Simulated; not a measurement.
# Ir4Cm2, HSE06: a self-consistent calculation at fixed positions

Program: an electronic-structure code (development build), plane waves with its own PAW datasets. The cell matches entry 1524325 of the Crystallography Open Database, at 1.015 times its volume per atom.

## Input

Lengths are in Å, energies in eV and positions fractional. Keys for the starting density, mixing and convergence are left out.

```yaml
crystal:
  lattice:
    - [0.0, 3.799372, 3.799372]
    - [3.799372, 0.0, 3.799372]
    - [3.799372, 3.799372, 0.0]
  atoms:
    - { symbol: Ir, position: [0.625, 0.625, 0.625] }
    - { symbol: Ir, position: [0.125, 0.625, 0.625] }
    - { symbol: Ir, position: [0.625, 0.625, 0.125] }
    - { symbol: Ir, position: [0.625, 0.125, 0.625] }
    - { symbol: Cm, position: [0.0, 0.0, 0.0] }
    - { symbol: Cm, position: [0.25, 0.25, 0.25] }
kpoints:
  mp_grid: { grid: [3, 3, 3], shift: [0, 0, 0] }
magnetization:
  spin_polarized: false
scf:
  occupations: { method: fermi_dirac }
hamiltonian:
  pseudopotentials: { kind: paw }
  xc: hse06
basis:
  ecutwfc: 420
```

## Result

The hybrid ran on the mesh above. Its free energy and density were then corrected to a 4×4×4 mesh, by adding the change that a PBE run showed between the two meshes.

- Free energy: -80122.1022 eV per cell, -13353.6837 eV per atom (its zero depends on the PAW datasets)
- Valence electrons: 104
- Spin: not polarised

Electrons near each atom are the smooth valence density's integral over a sphere (radii in Å: Ir 1.40, Cm 1.40). The spheres may overlap, only waves up to 11 Å⁻¹ are summed, and the values aren't ionic charges.

| Atom | Electrons |
|---|---|
| Ir 1 | 16.13 |
| Ir 2 | 16.13 |
| Ir 3 | 16.12 |
| Ir 4 | 16.13 |
| Cm 5 | 15.51 |
| Cm 6 | 15.51 |

Long-wave Fourier components of the smooth valence density, as its integral over the cell times exp(-iG·r), in electrons:

| h k l | d, Å | Re | Im |
|---|---|---|---|
| 0 1 0 | 4.387 | -5.53 | 5.53 |
| 1 0 0 | 4.387 | -5.53 | 5.53 |
| 0 0 1 | 4.387 | -5.55 | 5.55 |
| 1 1 1 | 4.387 | -5.53 | -5.53 |
| 1 -1 0 | 2.687 | 16.8 | 0.00 |
| 0 1 -1 | 2.687 | 16.8 | 0.00 |
| 1 0 -1 | 2.687 | 16.8 | 0.00 |
| 1 2 1 | 2.687 | 16.8 | 0.00 |
| 2 1 1 | 2.687 | 16.8 | 0.00 |
| 1 1 2 | 2.687 | 16.8 | 0.00 |
| 1 2 0 | 2.291 | 17.0 | 17.0 |
| 1 -1 1 | 2.291 | 17.0 | -17.0 |
| 1 -1 -1 | 2.291 | 17.0 | 17.0 |
| 2 1 0 | 2.291 | 17.0 | 17.0 |

This state isn't known to be the ground state.
